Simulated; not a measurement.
# P2Sr2Er2, PBE: a self-consistent calculation at fixed positions

Program: an electronic-structure code (development build), plane waves with its own PAW datasets. The cell is a known structure type with other elements put in, at an estimated volume. It was generated, and needn't be a real material.

## Input

Lengths are in Å, energies in eV and positions fractional. Keys for the starting density, mixing and convergence are left out.

```yaml
crystal:
  lattice:
    - [4.53481396, 0.0, 0.0]
    - [-2.26740698, 3.92726794, 0.0]
    - [0.0, 0.0, 8.46484888]
  atoms:
    - { symbol: P, position: [0.3333, 0.6667, 0.25] }
    - { symbol: P, position: [0.6666, 0.3333, 0.75] }
    - { symbol: Sr, position: [0.0, 0.0, 0.0] }
    - { symbol: Sr, position: [0.0, 0.0, 0.5] }
    - { symbol: Er, position: [0.3333, 0.6667, 0.75], spin: 3.0 }
    - { symbol: Er, position: [0.6666, 0.3333, 0.25], spin: -3.0 }
kpoints:
  mp_grid: { grid: [5, 5, 2], shift: [0.0, 0.0, 0.5] }
magnetization:
  spin_polarized: true
scf:
  occupations: { method: fermi_dirac }
hamiltonian:
  pseudopotentials: { kind: paw }
  xc: pbe
basis:
  ecutwfc: 420
```

## Result

- Free energy: -32777.2790 eV per cell, -5462.8798 eV per atom (its zero depends on the PAW datasets)
- Energy extrapolated to zero smearing: -32777.0599 eV per cell
- Valence electrons: 74
- k-points at the start of the run: 25 (the crystal's symmetry wasn't imposed)
- Spin: collinear
- Total spin moment of the cell: about 0.0 μB

Electrons near each atom are the smooth valence density's integral over a sphere (radii in Å: P 1.39, Sr 1.40, Er 1.40). The spheres may overlap, only waves up to 11 Å⁻¹ are summed, and the values aren't ionic charges. The spin moments are the program's own, from other spheres that don't overlap.

| Atom | Electrons | Spin moment, μB |
|---|---|---|
| P 1 | 4.65 | 0.00 |
| P 2 | 4.65 | 0.00 |
| Sr 3 | 8.13 | 0.00 |
| Sr 4 | 8.13 | 0.00 |
| Er 5 | 20.22 | 2.39 |
| Er 6 | 20.22 | -2.39 |

Long-wave Fourier components of the smooth valence density, as its integral over the cell times exp(-iG·r), in electrons:

| h k l | d, Å | Re | Im |
|---|---|---|---|
| 0 0 2 | 4.232 | -28.2 | 0.00 |
| 0 1 0 | 3.927 | -7.62 | 0.00 |
| 1 0 0 | 3.927 | -7.63 | -0.01 |
| 1 -1 0 | 3.927 | -7.63 | -0.01 |
| 0 1 1 | 3.562 | -23.4 | 0.00 |
| 0 1 -1 | 3.562 | 23.4 | 0.00 |
| 1 0 1 | 3.562 | 23.4 | 0.01 |
| 1 0 -1 | 3.562 | -23.4 | -0.01 |
| 1 -1 1 | 3.562 | -23.4 | -0.01 |
| 1 -1 -1 | 3.562 | 23.4 | 0.01 |
| 0 1 2 | 2.879 | 24.5 | 0.00 |
| 0 1 -2 | 2.879 | 24.5 | 0.00 |
| 1 0 2 | 2.879 | 24.5 | 0.00 |
| 1 0 -2 | 2.879 | 24.5 | 0.00 |

This state isn't known to be the ground state. An open f shell has many self-consistent states, and a run often ends in a higher one.
